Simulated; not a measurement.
# Ti2Os2, r2SCAN: a self-consistent calculation at fixed positions

Program: an electronic-structure code (development build), plane waves with its own PAW datasets. The cell is strained, with displaced atoms. It was generated, and needn't be a real material.

## Input

Lengths are in Å, energies in eV and positions fractional. Keys for the starting density, mixing and convergence are left out.

```yaml
crystal:
  lattice:
    - [3.143017, -0.011276, -3.178492]
    - [0.022924, 3.138888, 0.0342]
    - [3.175697, 0.057124, 3.211172]
  atoms:
    - { symbol: Ti, position: [0.040441, 0.465341, 0.50645] }
    - { symbol: Ti, position: [0.49728, 0.439926, 0.043975] }
    - { symbol: Os, position: [0.04386, 0.092312, 0.99158] }
    - { symbol: Os, position: [0.506039, 0.024945, 0.495696] }
kpoints:
  mp_grid: { grid: [4, 6, 4], shift: [0.0, 0.5, 0.0] }
magnetization:
  spin_polarized: false
scf:
  occupations: { method: gaussian, width: 0.0343 }
  lower_state_search: "off"
hamiltonian:
  pseudopotentials: { kind: paw }
  xc: r2scan
basis:
  ecutwfc: 500
```

## Result

- Free energy: -27805.6755 eV per cell, -6951.4189 eV per atom (its zero depends on the PAW datasets)
- Energy extrapolated to zero smearing: -27805.6753 eV per cell
- Valence electrons: 56
- k-points at the start of the run: 48
- Spin: not polarised

Electrons near each atom are the smooth valence density's integral over a sphere (radii in Å: Ti 1.40, Os 1.40). The spheres may overlap, only waves up to 11 Å⁻¹ are summed, and the values aren't ionic charges.

| Atom | Electrons |
|---|---|
| Ti 1 | 11.21 |
| Ti 2 | 11.39 |
| Os 3 | 15.00 |
| Os 4 | 14.94 |

Long-wave Fourier components of the smooth valence density, as its integral over the cell times exp(-iG·r), in electrons:

| h k l | d, Å | Re | Im |
|---|---|---|---|
| 0 0 1 | 4.515 | -0.35 | -1.88 |
| 1 0 0 | 4.470 | -0.75 | -5.43 |
| 1 0 -1 | 3.194 | 4.09 | -4.43 |
| 1 0 1 | 3.159 | 4.41 | 1.97 |
| 0 1 0 | 3.138 | 2.94 | -11.3 |
| 0 1 1 | 2.608 | -1.11 | -2.44 |
| 1 -1 0 | 2.574 | 0.03 | 2.03 |
| 1 1 0 | 2.562 | -2.99 | -1.57 |
| 0 1 -1 | 2.547 | -0.28 | -5.30 |
| 1 -1 -1 | 2.263 | 22.9 | -0.65 |
| 0 0 2 | 2.257 | 22.6 | -2.34 |
| 1 1 1 | 2.243 | 21.3 | -5.25 |
| 2 0 0 | 2.235 | 21.5 | -6.13 |
| 1 1 -1 | 2.215 | 19.2 | -2.75 |

This state isn't known to be the ground state.
